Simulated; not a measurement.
# Cu2P2Li4, a composed functional: a self-consistent calculation at fixed positions

Program: an electronic-structure code (development build), plane waves with its own PAW datasets. The cell matches entry 4000338 of the Crystallography Open Database, at 1.007 times its volume per atom.

## Input

Lengths are in Å, energies in eV and positions fractional. Keys for the starting density, mixing and convergence are left out.

```yaml
crystal:
  lattice:
    - [4.05721, 0.0, 0.0]
    - [-2.028605, 3.513649, 0.0]
    - [0.0, 0.0, 7.725947]
  atoms:
    - { symbol: Cu, position: [0.0, 0.0, 0.25] }
    - { symbol: Cu, position: [0.0, 0.0, 0.75] }
    - { symbol: P, position: [0.6667, 0.3333, 0.25] }
    - { symbol: P, position: [0.3334, 0.6667, 0.75] }
    - { symbol: Li, position: [0.6667, 0.3333, 0.5846] }
    - { symbol: Li, position: [0.3334, 0.6667, 0.0846] }
    - { symbol: Li, position: [0.6667, 0.3333, 0.9154] }
    - { symbol: Li, position: [0.3333, 0.6666, 0.4154] }
kpoints:
  mp_grid: { grid: [5, 5, 3], shift: [0.0, 0.0, 0.5] }
magnetization:
  spin_polarized: false
scf:
  occupations: { method: fermi_dirac }
  lower_state_search: "off"
hamiltonian:
  pseudopotentials: { kind: paw }
  xc: { exchange: r2scan, correlation: pbe }
basis:
  ecutwfc: 500
```

## Result

- Free energy: -15605.5003 eV per cell, -1950.6875 eV per atom (its zero depends on the PAW datasets)
- Energy extrapolated to zero smearing: -15605.4809 eV per cell
- Valence electrons: 60
- k-points at the start of the run: 38
- Spin: not polarised

Electrons near each atom are the smooth valence density's integral over a sphere (radii in Å: Cu 1.40, P 1.39, Li 1.40). The spheres may overlap, only waves up to 11 Å⁻¹ are summed, and the values aren't ionic charges.

| Atom | Electrons |
|---|---|
| Cu 1 | 18.72 |
| Cu 2 | 18.72 |
| P 3 | 4.71 |
| P 4 | 4.71 |
| Li 5 | 2.86 |
| Li 6 | 2.86 |
| Li 7 | 2.86 |
| Li 8 | 2.86 |

Long-wave Fourier components of the smooth valence density, as the integral over the cell of the density times exp(-iG·r), in electrons:

| h k l | d, Å | Re | Im |
|---|---|---|---|
| 0 0 2 | 3.863 | -33.6 | 0.00 |
| 0 1 0 | 3.514 | 24.6 | 0.00 |
| 1 0 0 | 3.514 | 24.6 | 0.00 |
| 1 -1 0 | 3.514 | 24.6 | 0.00 |
| 0 1 1 | 3.198 | -0.25 | 0.00 |
| 0 1 -1 | 3.198 | 0.25 | 0.00 |
| 1 0 1 | 3.198 | 0.25 | 0.00 |
| 1 0 -1 | 3.198 | -0.25 | 0.00 |
| 1 -1 1 | 3.198 | -0.25 | 0.00 |
| 1 -1 -1 | 3.198 | 0.25 | 0.00 |
| 0 1 2 | 2.599 | -27.6 | 0.00 |
| 0 1 -2 | 2.599 | -27.6 | 0.00 |
| 1 0 2 | 2.599 | -27.6 | 0.00 |
| 1 0 -2 | 2.599 | -27.6 | 0.00 |

This state isn't known to be the ground state.
